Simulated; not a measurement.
# Tl2Pb4Al2, r2SCAN with spin-orbit coupling: a self-consistent calculation at fixed positions

Program: an electronic-structure code (development build), plane waves with its own PAW datasets. The cell is a known structure type with other elements put in, at an estimated volume. It was generated, and needn't be a real material.

## Input

Lengths are in Å, energies in eV and positions fractional. Keys for the starting density, mixing and convergence are left out.

```yaml
crystal:
  lattice:
    - [0.0, 0.0, 6.527793]
    - [4.195849, -4.195849, 3.263897]
    - [4.195849, 4.195849, -3.263897]
  atoms:
    - { symbol: Tl, position: [0.25, 0.0, 0.0] }
    - { symbol: Tl, position: [0.75, 0.0, 0.0] }
    - { symbol: Pb, position: [0.6667, 0.5, 0.8334] }
    - { symbol: Pb, position: [0.1667, 0.1666, 0.5] }
    - { symbol: Pb, position: [0.3333, 0.5, 0.1666] }
    - { symbol: Pb, position: [0.8333, 0.8334, 0.5] }
    - { symbol: Al, position: [0.75, 0.5, 0.5] }
    - { symbol: Al, position: [0.25, 0.5, 0.5] }
kpoints:
  mp_grid: { grid: [4, 3, 3], shift: [0.0, 0.5, 0.5] }
magnetization:
  noncollinear: true
  spin_orbit: true
scf:
  occupations: { method: fermi_dirac, width: 0.0252 }
hamiltonian:
  pseudopotentials: { kind: paw_fr }
  xc: r2scan
basis:
  ecutwfc: 500
```

## Result

- Free energy: -71478.1819 eV per cell, -8934.7727 eV per atom (its zero depends on the PAW datasets)
- Energy extrapolated to zero smearing: -71478.1751 eV per cell
- Valence electrons: 88
- k-points at the start of the run: 14
- Spin: spinor wavefunctions, with every site's spin moment under 0.01 μB

Electrons near each atom are the smooth valence density's integral over a sphere (radii in Å: Tl 1.40, Pb 1.40, Al 1.40). The spheres may overlap, only waves up to 11 Å⁻¹ are summed, and the values aren't ionic charges.

| Atom | Electrons |
|---|---|
| Tl 1 | 11.25 |
| Tl 2 | 11.25 |
| Pb 3 | 12.18 |
| Pb 4 | 12.18 |
| Pb 5 | 12.18 |
| Pb 6 | 12.18 |
| Al 7 | 2.30 |
| Al 8 | 2.30 |

Long-wave Fourier components of the smooth valence density, as its integral over the cell times exp(-iG·r), in electrons:

| h k l | d, Å | Re | Im |
|---|---|---|---|
| 0 0 1 | 5.934 | 5.99 | 0.00 |
| 0 1 0 | 5.934 | 5.99 | 0.00 |
| 0 1 -1 | 4.196 | 1.02 | 0.00 |
| 0 1 1 | 4.196 | 1.01 | 0.00 |
| 2 1 -1 | 3.264 | 16.0 | 0.00 |
| 1 0 1 | 3.253 | -24.3 | 0.00 |
| 1 -1 0 | 3.253 | 24.3 | 0.00 |
| 1 0 -2 | 3.253 | 24.3 | 0.00 |
| 1 1 1 | 3.253 | 24.3 | 0.00 |
| 1 1 -2 | 3.253 | -24.3 | 0.00 |
| 1 2 0 | 3.253 | -24.3 | 0.00 |
| 1 2 -1 | 3.253 | 24.3 | 0.00 |
| 1 -1 -1 | 3.253 | -24.3 | 0.00 |
| 0 0 2 | 2.967 | 22.1 | 0.00 |

This state isn't known to be the ground state.
